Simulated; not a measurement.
# Ti2N2Br2, a composed functional: a self-consistent calculation at fixed positions

Program: an electronic-structure code (development build), plane waves with its own PAW datasets. The cell is strained, with displaced atoms. It was generated, and needn't be a real material.

## Input

Lengths are in Å, energies in eV and positions fractional. Keys for the starting density, mixing and convergence are left out.

```yaml
crystal:
  lattice:
    - [3.83943, 0.003051, 0.000542]
    - [0.002602, 3.27033, 0.002707]
    - [0.00115, 0.006736, 8.153935]
  atoms:
    - { symbol: Ti, position: [0.978513, 0.512222, 0.078385], spin: 1.0 }
    - { symbol: Ti, position: [0.513567, 0.983096, 0.916966], spin: 1.0 }
    - { symbol: "N", position: [0.98549, 0.989686, 0.936762] }
    - { symbol: "N", position: [0.496375, 0.489353, 0.029401] }
    - { symbol: Br, position: [0.985776, 0.997177, 0.316941] }
    - { symbol: Br, position: [0.526179, 0.527204, 0.663122] }
kpoints:
  mp_grid: { grid: [3, 3, 1], shift: [0, 0, 0] }
magnetization:
  spin_polarized: true
scf:
  occupations: { method: fermi_dirac, width: 0.1322 }
hamiltonian:
  pseudopotentials: { kind: paw }
  xc: { preset: r2scan0, exx: 0.328 }
basis:
  ecutwfc: 500
```

## Result

The hybrid ran on the mesh above. Its free energy and density were then corrected to a 5×6×3 mesh, by adding the change that an r2SCAN run showed between the two meshes.

- Free energy: -11367.4554 eV per cell, -1894.5759 eV per atom (its zero depends on the PAW datasets)
- Valence electrons: 48
- k-points at the start of the run: 5
- Spin: collinear, with every site's spin moment under 0.01 μB

Electrons near each atom are the smooth valence density's integral over a sphere (radii in Å: Ti 1.40, N 1.02, Br 1.40). The spheres may overlap, only waves up to 11 Å⁻¹ are summed, and the values aren't ionic charges.

| Atom | Electrons |
|---|---|
| Ti 1 | 11.74 |
| Ti 2 | 12.20 |
| N 3 | 5.19 |
| N 4 | 5.29 |
| Br 5 | 6.18 |
| Br 6 | 6.17 |

Long-wave Fourier components of the smooth valence density, as the integral over the cell of the density times exp(-iG·r), in electrons:

| h k l | d, Å | Re | Im |
|---|---|---|---|
| 0 0 1 | 8.154 | 22.4 | 0.97 |
| 0 0 2 | 4.077 | 11.0 | 1.05 |
| 1 0 0 | 3.839 | -0.07 | 3.20 |
| 1 0 1 | 3.474 | -0.01 | -10.3 |
| 1 0 -1 | 3.473 | 0.41 | 13.1 |
| 0 1 0 | 3.270 | 0.01 | 2.05 |
| 0 1 1 | 3.037 | -0.66 | 4.59 |
| 0 1 -1 | 3.034 | 0.64 | -2.86 |
| 1 0 2 | 2.796 | -0.82 | -3.31 |
| 1 0 -2 | 2.795 | -1.20 | 4.56 |
| 0 0 3 | 2.718 | 9.33 | 2.25 |
| 0 1 2 | 2.553 | -1.57 | 17.3 |
| 0 1 -2 | 2.549 | -1.31 | -16.5 |
| 1 1 0 | 2.492 | -2.61 | -0.16 |

This state isn't known to be the ground state. A hybrid can settle in a wrong state on a partly filled d or f shell, so these values are doubtful.
